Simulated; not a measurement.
# CdMgC2O6, PBE0: a self-consistent calculation at fixed positions

Program: an electronic-structure code (development build), plane waves with its own PAW datasets. The cell matches entry 9000106 of the Crystallography Open Database, at 1.009 times its volume per atom.

## Input

Lengths are in Å, energies in eV and positions fractional. Keys for the starting density, mixing and convergence are left out.

```yaml
crystal:
  lattice:
    - [2.395407, 4.148963, 0.0]
    - [-2.395407, 4.148963, 0.0]
    - [0.0, -2.765975, 5.228747]
  atoms:
    - { symbol: Cd, position: [0.0, 0.0, 0.0] }
    - { symbol: Mg, position: [0.5, 0.5, 0.5] }
    - { symbol: C, position: [0.2435, 0.2435, 0.7305] }
    - { symbol: C, position: [0.7565, 0.7565, 0.2695] }
    - { symbol: O, position: [0.7618, 0.7662, 0.8367] }
    - { symbol: O, position: [0.3087, 0.7618, 0.8367] }
    - { symbol: O, position: [0.7662, 0.3087, 0.8367] }
    - { symbol: O, position: [0.2382, 0.2338, 0.1633] }
    - { symbol: O, position: [0.6913, 0.2382, 0.1633] }
    - { symbol: O, position: [0.2338, 0.6913, 0.1633] }
kpoints:
  mp_grid: { grid: [3, 3, 2], shift: [0, 0, 0] }
magnetization:
  spin_polarized: false
scf:
  occupations: { method: cold, width: 0.0191 }
hamiltonian:
  pseudopotentials: { kind: paw }
  xc: pbe0
basis:
  ecutwfc: 420
```

## Result

The hybrid ran on the mesh above. Its free energy and density were then corrected to a 5×5×4 mesh, by adding the change that a PBE run showed between the two meshes.

- Free energy: -14045.1443 eV per cell, -1404.5144 eV per atom (its zero depends on the PAW datasets)
- Valence electrons: 74
- k-points at the start of the run: 10
- Spin: not polarised

Electrons near each atom are the smooth valence density's integral over a sphere (radii in Å: Cd 1.40, Mg 1.40, C 1.06, O 0.95). The spheres may overlap, only waves up to 11 Å⁻¹ are summed, and the values aren't ionic charges.

| Atom | Electrons |
|---|---|
| Cd 1 | 22.71 |
| Mg 2 | 9.16 |
| C 3 | 2.68 |
| C 4 | 2.68 |
| O 5 | 5.70 |
| O 6 | 5.71 |
| O 7 | 5.71 |
| O 8 | 5.70 |
| O 9 | 5.71 |
| O 10 | 5.71 |

Long-wave Fourier components of the smooth valence density, as its integral over the cell times exp(-iG·r), in electrons:

| h k l | d, Å | Re | Im |
|---|---|---|---|
| 0 0 1 | 5.229 | 24.8 | 0.00 |
| 1 0 0 | 4.011 | 5.87 | 0.00 |
| 0 1 0 | 4.011 | 5.88 | 0.00 |
| 1 1 -1 | 4.011 | 5.88 | 0.00 |
| 1 0 -1 | 3.667 | 25.6 | 0.00 |
| 0 1 -1 | 3.667 | 25.6 | 0.00 |
| 1 1 0 | 3.667 | 25.6 | 0.00 |
| 1 0 1 | 2.850 | 14.5 | 0.00 |
| 0 1 1 | 2.850 | 14.5 | 0.00 |
| 1 1 -2 | 2.850 | 14.5 | 0.00 |
| 0 0 2 | 2.614 | 4.03 | 0.00 |
| 1 0 -2 | 2.502 | 13.5 | 0.00 |
| 0 1 -2 | 2.502 | 13.5 | 0.00 |
| 1 1 1 | 2.502 | 13.5 | 0.00 |

This state isn't known to be the ground state.
